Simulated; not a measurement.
# Ge2Sn2La, PBE: a self-consistent calculation at fixed positions

Program: an electronic-structure code (development build), plane waves with its own PAW datasets. The cell is a known structure type with other elements put in, at an estimated volume. It was generated, and needn't be a real material.

## Input

Lengths are in Å, energies in eV and positions fractional. Keys for the starting density, mixing and convergence are left out.

```yaml
crystal:
  lattice:
    - [2.292229, 3.970256, 0.0]
    - [-2.292229, 3.970256, 0.0]
    - [0.0, 0.0, 7.482152]
  atoms:
    - { symbol: Ge, position: [0.3333, 0.3334, 0.27192] }
    - { symbol: Ge, position: [0.6667, 0.6666, 0.72808] }
    - { symbol: Sn, position: [0.3333, 0.3334, 0.6387] }
    - { symbol: Sn, position: [0.6667, 0.6666, 0.3613] }
    - { symbol: La, position: [0.0, 0.0, 0.0] }
kpoints:
  mp_grid: { grid: [5, 5, 3], shift: [0.0, 0.0, 0.5] }
magnetization:
  spin_polarized: false
scf:
  occupations: { method: fermi_dirac }
  lower_state_search: "off"
hamiltonian:
  pseudopotentials: { kind: paw }
  xc: pbe
basis:
  ecutwfc: 420
```

## Result

- Free energy: -26889.3817 eV per cell, -5377.8763 eV per atom (its zero depends on the PAW datasets)
- Energy extrapolated to zero smearing: -26889.3126 eV per cell
- Valence electrons: 67
- k-points at the start of the run: 24
- Spin: not polarised

Electrons near each atom are the smooth valence density's integral over a sphere (radii in Å: Ge 1.40, Sn 1.40, La 1.40). The spheres may overlap, only waves up to 11 Å⁻¹ are summed, and the values aren't ionic charges.

| Atom | Electrons |
|---|---|
| Ge 1 | 12.98 |
| Ge 2 | 12.98 |
| Sn 3 | 12.31 |
| Sn 4 | 12.31 |
| La 5 | 8.15 |

Long-wave Fourier components of the smooth valence density, as its integral over the cell times exp(-iG·r), in electrons:

| h k l | d, Å | Re | Im |
|---|---|---|---|
| 0 0 1 | 7.482 | -10.7 | 0.00 |
| 0 1 0 | 3.970 | -15.3 | 0.00 |
| 1 1 0 | 3.970 | -15.2 | 0.00 |
| 1 0 0 | 3.970 | -15.2 | 0.00 |
| 0 0 2 | 3.741 | -18.7 | 0.00 |
| 0 1 1 | 3.507 | 6.48 | 0.00 |
| 0 1 -1 | 3.507 | 18.2 | 0.00 |
| 1 1 1 | 3.507 | 18.2 | 0.00 |
| 1 1 -1 | 3.507 | 6.47 | 0.00 |
| 1 0 1 | 3.507 | 6.47 | 0.00 |
| 1 0 -1 | 3.507 | 18.2 | 0.00 |
| 0 1 2 | 2.723 | 4.90 | 0.00 |
| 0 1 -2 | 2.723 | 21.8 | 0.00 |
| 1 0 2 | 2.723 | 4.89 | 0.00 |

This state isn't known to be the ground state.
